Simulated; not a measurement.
# CeCu5, r2SCAN +U: a self-consistent calculation at fixed positions

Program: an electronic-structure code (development build), plane waves with its own PAW datasets. The cell is a slab in vacuum. It was generated, and needn't be a real material.

## Input

Lengths are in Å, energies in eV and positions fractional. Keys for the starting density, mixing and convergence are left out.

```yaml
crystal:
  lattice:
    - [4.027458, 0.0, 0.0]
    - [0.027025, -4.823291, 0.0]
    - [0.0, 0.0, 13.479999]
  atoms:
    - { symbol: Ce, position: [0.989332, 0.563153, 0.274325], spin: 1.0 }
    - { symbol: Cu, position: [0.990407, 0.558714, 0.058328], spin: 1.0 }
    - { symbol: Cu, position: [0.016221, 0.062733, 0.165924], spin: 1.0 }
    - { symbol: Cu, position: [0.481639, 0.816386, 0.108238], spin: 1.0 }
    - { symbol: Cu, position: [0.491185, 0.332117, 0.109165], spin: 1.0 }
    - { symbol: Cu, position: [0.485528, 0.060556, 0.272644], spin: 1.0 }
kpoints:
  mp_grid: { grid: [5, 4, 1], shift: [0.0, 0.5, 0.0] }
magnetization:
  spin_polarized: true
scf:
  occupations: { method: cold, width: 0.2982 }
hamiltonian:
  pseudopotentials: { kind: paw }
  xc: r2scan
  hubbard:
    projectors: all-electron-ortho-atomic
    sites:
      - { species: Ce, l: f, u_eff: 4.54 }
      - { species: Cu, l: d, u_eff: 3.22 }
basis:
  ecutwfc: 500
```

## Result

- Free energy: -39741.4341 eV per cell, -6623.5724 eV per atom (its zero depends on the PAW datasets)
- Energy extrapolated to zero smearing: -39741.4377 eV per cell
- Valence electrons: 107
- k-points at the start of the run: 10
- Spin: collinear
- Total spin moment of the cell: about 1.2 μB

Electrons near each atom are the smooth valence density's integral over a sphere (radii in Å: Ce 1.40, Cu 1.40). The spheres may overlap, only waves up to 11 Å⁻¹ are summed, and the values aren't ionic charges. The spin moments are the program's own, from other spheres that don't overlap.

| Atom | Electrons | Spin moment, μB |
|---|---|---|
| Ce 1 | 9.29 | 1.03 |
| Cu 2 | 18.53 | 0.00 |
| Cu 3 | 18.81 | 0.00 |
| Cu 4 | 18.73 | 0.00 |
| Cu 5 | 18.74 | 0.00 |
| Cu 6 | 18.59 | 0.00 |

Long-wave Fourier components of the smooth valence density, as the integral over the cell of the density times exp(-iG·r), in electrons:

| h k l | d, Å | Re | Im |
|---|---|---|---|
| 0 0 1 | 13.480 | 51.6 | -76.2 |
| 0 0 2 | 6.740 | -14.7 | -54.8 |
| 0 1 0 | 4.823 | 7.05 | -2.99 |
| 0 1 1 | 4.541 | -15.5 | -11.9 |
| 0 1 -1 | 4.541 | -2.89 | 19.0 |
| 0 0 3 | 4.493 | -14.4 | -22.8 |
| 1 0 0 | 4.027 | -9.62 | -4.50 |
| 0 1 2 | 3.922 | -27.1 | 12.2 |
| 0 1 -2 | 3.922 | -27.5 | 9.84 |
| 1 0 1 | 3.859 | -4.23 | 8.29 |
| 1 0 -1 | 3.859 | 3.43 | -12.1 |
| 1 0 2 | 3.457 | 4.00 | 5.56 |
| 1 0 -2 | 3.457 | 10.1 | -1.72 |
| 0 0 4 | 3.370 | -17.1 | -25.7 |

This state isn't known to be the ground state. An open f shell has many self-consistent states, and a run often ends in a higher one.
